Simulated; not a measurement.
# Yb4Cr2, r2SCAN: a self-consistent calculation at fixed positions

Program: an electronic-structure code (development build), plane waves with its own PAW datasets. The cell is a known structure type with other elements put in, at an estimated volume. It was generated, and needn't be a real material.

## Input

Lengths are in Å, energies in eV and positions fractional. Keys for the starting density, mixing and convergence are left out.

```yaml
crystal:
  lattice:
    - [2.50729683, 4.34276307, 0.0]
    - [-2.50729683, 4.34276307, 0.0]
    - [0.0, 0.0, 6.59431568]
  atoms:
    - { symbol: Yb, position: [0.0, 0.0, 0.0] }
    - { symbol: Yb, position: [0.0, 0.0, 0.5] }
    - { symbol: Yb, position: [0.3333, 0.3334, 0.75] }
    - { symbol: Yb, position: [0.6666, 0.6667, 0.25] }
    - { symbol: Cr, position: [0.3333, 0.3334, 0.25] }
    - { symbol: Cr, position: [0.6666, 0.6667, 0.75] }
kpoints:
  mp_grid: { grid: [4, 4, 3], shift: [0.0, 0.0, 0.0] }
magnetization:
  spin_polarized: false
scf:
  occupations: { method: cold, width: 0.1232 }
  lower_state_search: standard
hamiltonian:
  pseudopotentials: { kind: paw }
  xc: r2scan
basis:
  ecutwfc: 500
```

## Result

- Free energy: -61983.1245 eV per cell, -10330.5207 eV per atom (its zero depends on the PAW datasets)
- Energy extrapolated to zero smearing: -61983.1467 eV per cell
- Valence electrons: 124
- k-points at the start of the run: 14
- Spin: not polarised

Electrons near each atom are the smooth valence density's integral over a sphere (radii in Å: Yb 1.40, Cr 1.40). The spheres may overlap, only waves up to 11 Å⁻¹ are summed, and the values aren't ionic charges.

| Atom | Electrons |
|---|---|
| Yb 1 | 22.09 |
| Yb 2 | 22.09 |
| Yb 3 | 22.14 |
| Yb 4 | 22.14 |
| Cr 5 | 13.05 |
| Cr 6 | 13.05 |

Long-wave Fourier components of the smooth valence density, as its integral over the cell times exp(-iG·r), in electrons:

| h k l | d, Å | Re | Im |
|---|---|---|---|
| 0 1 0 | 4.343 | 8.14 | 0.01 |
| 1 0 0 | 4.343 | 8.14 | -0.01 |
| 1 1 0 | 4.343 | 8.16 | 0.00 |
| 0 1 1 | 3.627 | 13.2 | 0.00 |
| 0 1 -1 | 3.627 | -13.2 | 0.00 |
| 1 0 1 | 3.627 | 13.2 | 0.00 |
| 1 0 -1 | 3.627 | -13.2 | 0.00 |
| 1 1 1 | 3.627 | -13.2 | 0.00 |
| 1 1 -1 | 3.627 | 13.2 | 0.00 |
| 0 0 2 | 3.297 | -19.8 | 0.00 |
| 0 1 2 | 2.626 | 53.6 | -0.01 |
| 0 1 -2 | 2.626 | 53.6 | -0.01 |
| 1 0 2 | 2.626 | 53.6 | 0.01 |
| 1 0 -2 | 2.626 | 53.6 | 0.01 |

This state isn't known to be the ground state.
